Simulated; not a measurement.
# Ni8Bi16, PBE: a self-consistent calculation at fixed positions

Program: an electronic-structure code (development build), plane waves with its own PAW datasets. The cell is strained, with displaced atoms. It was generated, and needn't be a real material.

## Input

Lengths are in Å, energies in eV and positions fractional. Keys for the starting density, mixing and convergence are left out.

```yaml
crystal:
  lattice:
    - [-0.036297, 7.931634, -0.019492]
    - [6.360513, -2.011666, -0.031445]
    - [2.145813, 0.016665, -10.73779]
  atoms:
    - { symbol: Ni, position: [0.126572, 0.448126, 0.331949], spin: 2.0 }
    - { symbol: Ni, position: [0.132974, 0.486145, 0.820448], spin: 2.0 }
    - { symbol: Ni, position: [0.624099, 0.460453, 0.326124], spin: 2.0 }
    - { symbol: Ni, position: [0.609267, 0.476913, 0.823944], spin: 2.0 }
    - { symbol: Ni, position: [0.41884, 0.550212, 0.160409], spin: 2.0 }
    - { symbol: Ni, position: [0.406216, 0.532678, 0.658463], spin: 2.0 }
    - { symbol: Ni, position: [0.893547, 0.56952, 0.19395], spin: 2.0 }
    - { symbol: Ni, position: [0.88277, 0.540451, 0.663848], spin: 2.0 }
    - { symbol: Bi, position: [0.213203, 0.805004, 0.169316] }
    - { symbol: Bi, position: [0.206687, 0.844606, 0.632144] }
    - { symbol: Bi, position: [0.707306, 0.809462, 0.156954] }
    - { symbol: Bi, position: [0.707553, 0.821178, 0.665591] }
    - { symbol: Bi, position: [0.307455, 0.167528, 0.370587] }
    - { symbol: Bi, position: [0.302636, 0.147301, 0.855909] }
    - { symbol: Bi, position: [0.801817, 0.141389, 0.343049] }
    - { symbol: Bi, position: [0.79982, 0.168864, 0.836022] }
    - { symbol: Bi, position: [0.074219, 0.34996, 0.08927] }
    - { symbol: Bi, position: [0.102411, 0.355272, 0.59545] }
    - { symbol: Bi, position: [0.61182, 0.337942, 0.102401] }
    - { symbol: Bi, position: [0.584928, 0.320991, 0.597038] }
    - { symbol: Bi, position: [0.424952, 0.693762, 0.391468] }
    - { symbol: Bi, position: [0.438805, 0.671085, 0.906875] }
    - { symbol: Bi, position: [0.918107, 0.668388, 0.428315] }
    - { symbol: Bi, position: [0.923615, 0.718717, 0.896627] }
kpoints:
  mp_grid: { grid: [3, 3, 2], shift: [0.5, 0.0, 0.0] }
magnetization:
  spin_polarized: true
scf:
  occupations: { method: gaussian, width: 0.0154 }
hamiltonian:
  pseudopotentials: { kind: paw }
  xc: pbe
basis:
  ecutwfc: 420
```

## Result

- Free energy: -245059.5919 eV per cell, -10210.8163 eV per atom (its zero depends on the PAW datasets)
- Energy extrapolated to zero smearing: -245059.5909 eV per cell
- Valence electrons: 384
- k-points at the start of the run: 10
- Spin: collinear, with every site's spin moment under 0.01 μB

Electrons near each atom are the smooth valence density's integral over a sphere (radii in Å: Ni 1.38, Bi 1.40). The spheres may overlap, only waves up to 11 Å⁻¹ are summed, and the values aren't ionic charges.

| Atom | Electrons |
|---|---|
| Ni 1 | 17.82 |
| Ni 2 | 17.67 |
| Ni 3 | 17.91 |
| Ni 4 | 17.99 |
| Ni 5 | 17.95 |
| Ni 6 | 17.95 |
| Ni 7 | 18.01 |
| Ni 8 | 18.00 |
| Bi 9 | 12.97 |
| Bi 10 | 12.86 |
| Bi 11 | 13.06 |
| Bi 12 | 13.01 |
| Bi 13 | 12.88 |
| Bi 14 | 12.80 |
| Bi 15 | 12.83 |
| Bi 16 | 12.83 |
| Bi 17 | 12.82 |
| Bi 18 | 12.97 |
| Bi 19 | 12.95 |
| Bi 20 | 12.96 |
| Bi 21 | 12.91 |
| Bi 22 | 12.97 |
| Bi 23 | 12.93 |
| Bi 24 | 12.82 |

Long-wave Fourier components of the smooth valence density, as its integral over the cell times exp(-iG·r), in electrons:

| h k l | d, Å | Re | Im |
|---|---|---|---|
| 0 0 1 | 10.725 | -8.67 | 0.17 |
| 1 0 0 | 7.535 | -6.00 | 5.40 |
| 1 0 1 | 6.366 | -1.91 | 3.43 |
| 0 1 0 | 6.221 | -126 | 14.1 |
| 1 0 -1 | 5.983 | -5.50 | 4.05 |
| 0 1 1 | 5.925 | 4.28 | 6.62 |
| 1 -1 0 | 5.761 | 7.81 | -3.52 |
| 1 -1 -1 | 5.391 | 2.29 | 1.32 |
| 0 0 2 | 5.363 | -68.8 | -1.01 |
| 0 1 -1 | 4.964 | -0.44 | 3.04 |
| 1 -1 1 | 4.809 | 5.78 | 10.7 |
| 0 1 2 | 4.540 | 62.7 | 7.19 |
| 1 0 2 | 4.511 | 5.56 | -10.2 |
| 1 0 -2 | 4.239 | -3.19 | -13.2 |

This state isn't known to be the ground state.
